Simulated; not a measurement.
# Sr2O11Ge2Te2, PBE: a self-consistent calculation at fixed positions

Program: an electronic-structure code (development build), plane waves with its own PAW datasets. The cell is a crystal's, with a point defect. It was generated, and needn't be a real material.

## Input

Lengths are in Å, energies in eV and positions fractional. Keys for the starting density, mixing and convergence are left out.

```yaml
crystal:
  lattice:
    - [2.613956, 4.60079, -5.55688]
    - [-2.641048, 4.604444, -0.009732]
    - [2.539191, 4.533648, 5.46733]
  atoms:
    - { symbol: Sr, position: [0.990969, 0.995786, 0.997134] }
    - { symbol: Sr, position: [0.493165, 0.008923, 0.508806] }
    - { symbol: O, position: [0.048525, 0.62079, 0.362568] }
    - { symbol: O, position: [0.336595, 0.318508, 0.661786] }
    - { symbol: O, position: [0.819658, 0.405082, 0.142318] }
    - { symbol: O, position: [0.173878, 0.948388, 0.494465] }
    - { symbol: O, position: [0.644642, 0.994628, 0.98236] }
    - { symbol: O, position: [0.169427, 0.634638, 0.854968] }
    - { symbol: O, position: [0.659003, 0.644871, 0.318832] }
    - { symbol: O, position: [0.466684, 0.327492, 0.158289] }
    - { symbol: O, position: [0.961775, 0.422172, 0.658229] }
    - { symbol: O, position: [0.341222, 0.002515, 0.029743] }
    - { symbol: O, position: [0.839463, 0.008277, 0.532683] }
    - { symbol: Ge, position: [0.078402, 0.67422, 0.577136] }
    - { symbol: Ge, position: [0.601053, 0.676415, 0.084637] }
    - { symbol: Te, position: [0.391935, 0.362845, 0.918576] }
    - { symbol: Te, position: [0.92323, 0.289482, 0.433475] }
kpoints:
  mp_grid: { grid: [3, 4, 3], shift: [0.5, 0.0, 0.0] }
magnetization:
  spin_polarized: false
scf:
  occupations: { method: fermi_dirac }
  lower_state_search: "off"
hamiltonian:
  pseudopotentials: { kind: paw }
  xc: pbe
basis:
  ecutwfc: 420
```

## Result

- Free energy: -35875.7135 eV per cell, -2110.3361 eV per atom (its zero depends on the PAW datasets)
- Energy extrapolated to zero smearing: -35875.6543 eV per cell
- Valence electrons: 146
- k-points at the start of the run: 19
- Spin: not polarised

Electrons near each atom are the smooth valence density's integral over a sphere (radii in Å: Sr 1.40, O 0.95, Ge 1.40, Te 1.40). The spheres may overlap, only waves up to 11 Å⁻¹ are summed, and the values aren't ionic charges.

| Atom | Electrons |
|---|---|
| Sr 1 | 7.95 |
| Sr 2 | 7.99 |
| O 3 | 5.73 |
| O 4 | 5.67 |
| O 5 | 5.81 |
| O 6 | 5.76 |
| O 7 | 5.78 |
| O 8 | 5.92 |
| O 9 | 5.77 |
| O 10 | 5.77 |
| O 11 | 5.72 |
| O 12 | 5.69 |
| O 13 | 5.86 |
| Ge 14 | 14.71 |
| Ge 15 | 14.86 |
| Te 16 | 15.52 |
| Te 17 | 14.81 |

Long-wave Fourier components of the smooth valence density, as its integral over the cell times exp(-iG·r), in electrons:

| h k l | d, Å | Re | Im |
|---|---|---|---|
| 1 0 0 | 7.039 | 5.93 | -2.72 |
| 0 0 1 | 6.918 | -2.77 | -2.95 |
| 1 0 -1 | 5.511 | -60.6 | -6.38 |
| 1 1 0 | 4.789 | -5.54 | 7.09 |
| 0 1 1 | 4.776 | 1.80 | 0.81 |
| 1 1 1 | 4.585 | -24.6 | 0.01 |
| 0 1 0 | 4.563 | -11.2 | -2.32 |
| 1 0 1 | 4.507 | -14.0 | 6.50 |
| 2 1 0 | 3.546 | 45.2 | -2.98 |
| 1 -1 -1 | 3.525 | 31.4 | 4.37 |
| 2 0 0 | 3.520 | 22.2 | 2.42 |
| 1 1 -1 | 3.505 | 29.4 | 3.05 |
| 0 1 2 | 3.504 | 33.5 | 1.86 |
| 0 0 2 | 3.459 | 39.7 | -8.37 |

This state isn't known to be the ground state.
